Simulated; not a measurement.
# O4F4In4, PBE with spin-orbit coupling: a self-consistent calculation at fixed positions

Program: an electronic-structure code (development build), plane waves with its own PAW datasets. The cell is a known structure type with other elements put in, then strained and with its atoms displaced. It was generated, and needn't be a real material.

## Input

Lengths are in Å, energies in eV and positions fractional. Keys for the starting density, mixing and convergence are left out.

```yaml
crystal:
  lattice:
    - [8.52541, 0.042677, 0.024163]
    - [0.019715, 3.993635, -0.019116]
    - [0.014932, -0.025571, 5.292907]
  atoms:
    - { symbol: O, position: [0.054467, 0.76316, 0.090052] }
    - { symbol: O, position: [0.449603, 0.238249, 0.591648] }
    - { symbol: O, position: [0.547119, 0.768869, 0.395765] }
    - { symbol: O, position: [0.954538, 0.256392, 0.924306] }
    - { symbol: F, position: [0.261829, 0.237183, 0.043407] }
    - { symbol: F, position: [0.228139, 0.757988, 0.540772] }
    - { symbol: F, position: [0.778396, 0.278821, 0.44168] }
    - { symbol: F, position: [0.74242, 0.753056, 0.965844] }
    - { symbol: In, position: [0.068642, 0.23159, 0.217958] }
    - { symbol: In, position: [0.420013, 0.758423, 0.695423] }
    - { symbol: In, position: [0.576927, 0.228101, 0.284241] }
    - { symbol: In, position: [0.939656, 0.77409, 0.78887] }
kpoints:
  mp_grid: { grid: [2, 5, 4], shift: [0.0, 0.0, 0.5] }
magnetization:
  noncollinear: true
  spin_orbit: true
scf:
  occupations: { method: gaussian, width: 0.1111 }
hamiltonian:
  pseudopotentials: { kind: paw_fr }
  xc: pbe
basis:
  ecutwfc: 420
```

## Result

- Free energy: -27894.1339 eV per cell, -2324.5112 eV per atom (its zero depends on the PAW datasets)
- Energy extrapolated to zero smearing: -27894.1291 eV per cell
- Valence electrons: 104
- k-points at the start of the run: 20
- Spin: spinor wavefunctions, with every site's spin moment under 0.01 μB

Electrons near each atom are the smooth valence density's integral over a sphere (radii in Å: O 0.95, F 0.96, In 1.40). The spheres may overlap, only waves up to 11 Å⁻¹ are summed, and the values aren't ionic charges.

| Atom | Electrons |
|---|---|
| O 1 | 5.77 |
| O 2 | 5.74 |
| O 3 | 5.77 |
| O 4 | 5.77 |
| F 5 | 6.74 |
| F 6 | 6.77 |
| F 7 | 6.72 |
| F 8 | 6.72 |
| In 9 | 12.17 |
| In 10 | 12.13 |
| In 11 | 11.92 |
| In 12 | 11.97 |

Long-wave Fourier components of the smooth valence density, as its integral over the cell times exp(-iG·r), in electrons:

| h k l | d, Å | Re | Im |
|---|---|---|---|
| 1 0 0 | 8.525 | 2.18 | -1.21 |
| 0 0 1 | 5.293 | -0.25 | -2.34 |
| 1 0 1 | 4.508 | 25.8 | 1.34 |
| 1 0 -1 | 4.485 | 21.1 | 0.62 |
| 2 0 0 | 4.263 | 16.1 | 0.05 |
| 0 1 0 | 3.993 | 5.17 | 0.11 |
| 1 1 0 | 3.630 | 0.97 | -1.51 |
| 1 -1 0 | 3.603 | -1.43 | -1.44 |
| 2 0 1 | 3.329 | -29.3 | -0.83 |
| 2 0 -1 | 3.311 | 28.4 | -1.86 |
| 0 1 -1 | 3.203 | 26.9 | -0.31 |
| 0 1 1 | 3.173 | -25.2 | -1.32 |
| 1 1 -1 | 3.003 | -15.6 | 0.85 |
| 1 -1 1 | 2.994 | 22.4 | 0.47 |

This state isn't known to be the ground state.
